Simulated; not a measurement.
# GaHSnBa, PBE: a self-consistent calculation at fixed positions

Program: an electronic-structure code (development build), plane waves with its own PAW datasets. The cell matches entry 4124025 of the Crystallography Open Database, at 0.978 times its volume per atom.

## Input

Lengths are in Å, energies in eV and positions fractional. Keys for the starting density, mixing and convergence are left out.

```yaml
crystal:
  lattice:
    - [4.557607, 0.0, 0.0]
    - [-2.278804, 3.947005, 0.0]
    - [0.0, 0.0, 5.385767]
  atoms:
    - { symbol: Ga, position: [0.6667, 0.3333, 0.5877] }
    - { symbol: H, position: [0.6667, 0.3333, 0.9092] }
    - { symbol: Sn, position: [0.3333, 0.6667, 0.4594] }
    - { symbol: Ba, position: [0.0, 0.0, 0.0] }
kpoints:
  mp_grid: { grid: [5, 5, 4], shift: [0.0, 0.0, 0.0] }
magnetization:
  spin_polarized: false
scf:
  occupations: { method: fermi_dirac }
  lower_state_search: "off"
hamiltonian:
  pseudopotentials: { kind: paw }
  xc: pbe
basis:
  ecutwfc: 420
```

## Result

- Free energy: -15774.6727 eV per cell, -3943.6682 eV per atom (its zero depends on the PAW datasets)
- Energy extrapolated to zero smearing: -15774.6702 eV per cell
- Valence electrons: 38
- k-points at the start of the run: 33
- Spin: not polarised

Electrons near each atom are the smooth valence density's integral over a sphere (radii in Å: Ga 1.40, H 0.66, Sn 1.40, Ba 1.40). The spheres may overlap, only waves up to 11 Å⁻¹ are summed, and the values aren't ionic charges.

| Atom | Electrons |
|---|---|
| Ga 1 | 12.12 |
| H 2 | 0.67 |
| Sn 3 | 12.35 |
| Ba 4 | 7.36 |

Long-wave Fourier components of the smooth valence density, as its integral over the cell times exp(-iG·r), in electrons:

| h k l | d, Å | Re | Im |
|---|---|---|---|
| 0 0 1 | 5.386 | -13.3 | 3.52 |
| 1 0 0 | 3.947 | -5.54 | 0.96 |
| 0 1 0 | 3.947 | -5.54 | -0.96 |
| 1 -1 0 | 3.947 | -5.55 | -0.96 |
| 0 1 1 | 3.184 | 18.1 | -2.37 |
| 0 1 -1 | 3.184 | 5.09 | 0.72 |
| 1 0 1 | 3.184 | 5.09 | -0.72 |
| 1 0 -1 | 3.184 | 18.1 | 2.37 |
| 1 -1 1 | 3.184 | 18.1 | -2.37 |
| 1 -1 -1 | 3.184 | 5.10 | 0.72 |
| 0 0 2 | 2.693 | 13.2 | -3.43 |
| 1 1 0 | 2.279 | 16.0 | 0.00 |
| 1 -2 0 | 2.279 | 16.0 | 0.00 |
| 2 -1 0 | 2.279 | 16.0 | 0.00 |

This state isn't known to be the ground state.
